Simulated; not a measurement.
# Be3F6, a composed functional: a self-consistent calculation at fixed positions

Program: an electronic-structure code (development build), plane waves with its own PAW datasets. The cell matches entry 1537223 of the Crystallography Open Database, at 1.049 times its volume per atom.

## Input

Lengths are in Å, energies in eV and positions fractional. Keys for the starting density, mixing and convergence are left out.

```yaml
crystal:
  lattice:
    - [4.762781, 0.0, 0.0]
    - [-2.38139, 4.124692, 0.0]
    - [0.0, 0.0, 5.267708]
  atoms:
    - { symbol: Be, position: [0.47, 0.0, 0.3333] }
    - { symbol: Be, position: [0.0, 0.47, 0.66663] }
    - { symbol: Be, position: [0.53, 0.53, 0.99997] }
    - { symbol: F, position: [0.419, 0.269, 0.213] }
    - { symbol: F, position: [0.731, 0.15, 0.54633] }
    - { symbol: F, position: [0.85, 0.581, 0.87967] }
    - { symbol: F, position: [0.269, 0.419, 0.787] }
    - { symbol: F, position: [0.15, 0.731, 0.45367] }
    - { symbol: F, position: [0.581, 0.85, 0.12033] }
kpoints:
  mp_grid: { grid: [3, 3, 2], shift: [0, 0, 0] }
magnetization:
  spin_polarized: false
scf:
  occupations: { method: fermi_dirac, width: 0.0579 }
hamiltonian:
  pseudopotentials: { kind: paw }
  xc: { preset: r2scan0, exx: 0.376 }
basis:
  ecutwfc: 500
```

## Result

The hybrid ran on the mesh above. Its free energy and density were then corrected to a 5×5×4 mesh, by adding the change that an r2SCAN run showed between the two meshes.

- Free energy: -5149.3204 eV per cell, -572.1467 eV per atom (its zero depends on the PAW datasets)
- Valence electrons: 48
- k-points at the start of the run: 6
- Spin: not polarised

Electrons near each atom are the smooth valence density's integral over a sphere (radii in Å: Be 1.31, F 0.96). The spheres may overlap, only waves up to 11 Å⁻¹ are summed, and the values aren't ionic charges.

| Atom | Electrons |
|---|---|
| Be 1 | 5.61 |
| Be 2 | 5.61 |
| Be 3 | 5.61 |
| F 4 | 6.88 |
| F 5 | 6.88 |
| F 6 | 6.88 |
| F 7 | 6.88 |
| F 8 | 6.88 |
| F 9 | 6.88 |

Long-wave Fourier components of the smooth valence density, as its integral over the cell times exp(-iG·r), in electrons:

| h k l | d, Å | Re | Im |
|---|---|---|---|
| 1 -1 0 | 4.125 | -5.78 | 0.00 |
| 0 1 0 | 4.125 | -5.78 | 0.00 |
| 1 0 0 | 4.125 | -5.78 | 0.00 |
| 1 -1 1 | 3.248 | 8.19 | 0.00 |
| 1 -1 -1 | 3.248 | 14.2 | 0.00 |
| 0 1 1 | 3.248 | -4.09 | -7.09 |
| 0 1 -1 | 3.248 | -7.08 | 12.3 |
| 1 0 1 | 3.248 | -7.08 | 12.3 |
| 1 0 -1 | 3.248 | -4.09 | -7.09 |
| 1 -2 0 | 2.381 | -5.40 | 11.2 |
| 2 -1 0 | 2.381 | -5.40 | -11.2 |
| 1 1 0 | 2.381 | -5.40 | 11.2 |
| 0 1 2 | 2.220 | 1.51 | -2.62 |
| 0 1 -2 | 2.220 | 9.58 | 16.6 |

This state isn't known to be the ground state.
